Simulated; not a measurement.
# Si2Se2Zr2, PBE: a self-consistent calculation at fixed positions

Program: an electronic-structure code (development build), plane waves with its own PAW datasets. The cell matches entry 9008350 of the Crystallography Open Database, at 1.004 times its volume per atom.

## Input

Lengths are in Å, energies in eV and positions fractional. Keys for the starting density, mixing and convergence are left out.

```yaml
crystal:
  lattice:
    - [3.628213, 0.0, 0.0]
    - [0.0, 3.628213, 0.0]
    - [0.0, 0.0, 8.369719]
  atoms:
    - { symbol: Si, position: [0.0, 0.0, 0.0] }
    - { symbol: Si, position: [0.5, 0.5, 0.0] }
    - { symbol: Se, position: [0.5, 0.0, 0.6219] }
    - { symbol: Se, position: [0.0, 0.5, 0.3781] }
    - { symbol: Zr, position: [0.5, 0.0, 0.2574] }
    - { symbol: Zr, position: [0.0, 0.5, 0.7426] }
kpoints:
  mp_grid: { grid: [5, 5, 2], shift: [0.0, 0.0, 0.5] }
magnetization:
  spin_polarized: false
scf:
  occupations: { method: fermi_dirac }
  lower_state_search: "off"
hamiltonian:
  pseudopotentials: { kind: paw }
  xc: pbe
basis:
  ecutwfc: 420
```

## Result

- Free energy: -20583.9646 eV per cell, -3430.6608 eV per atom (its zero depends on the PAW datasets)
- Energy extrapolated to zero smearing: -20583.9332 eV per cell
- Valence electrons: 64
- k-points at the start of the run: 6
- Spin: not polarised

Electrons near each atom are the smooth valence density's integral over a sphere (radii in Å: Si 1.40, Se 1.40, Zr 1.40). The spheres may overlap, only waves up to 11 Å⁻¹ are summed, and the values aren't ionic charges.

| Atom | Electrons |
|---|---|
| Si 1 | 3.52 |
| Si 2 | 3.52 |
| Se 3 | 15.21 |
| Se 4 | 15.21 |
| Zr 5 | 10.09 |
| Zr 6 | 10.09 |

Long-wave Fourier components of the smooth valence density, as its integral over the cell times exp(-iG·r), in electrons:

| h k l | d, Å | Re | Im |
|---|---|---|---|
| 0 0 1 | 8.370 | -15.9 | 0.00 |
| 0 0 2 | 4.185 | -10.8 | 0.00 |
| 0 1 1 | 3.329 | 0.00 | 2.89 |
| 0 1 -1 | 3.329 | 0.00 | -2.89 |
| 1 0 1 | 3.329 | 0.00 | -2.89 |
| 1 0 -1 | 3.329 | 0.00 | 2.89 |
| 0 0 3 | 2.790 | 16.7 | 0.00 |
| 0 1 2 | 2.741 | 0.00 | -19.6 |
| 0 1 -2 | 2.741 | 0.00 | 19.6 |
| 1 0 2 | 2.741 | 0.00 | 19.6 |
| 1 0 -2 | 2.741 | 0.00 | -19.6 |
| 1 1 0 | 2.566 | -27.9 | 0.00 |
| 1 -1 0 | 2.566 | -27.9 | 0.00 |
| 1 1 1 | 2.453 | 14.9 | 0.00 |

This state isn't known to be the ground state.
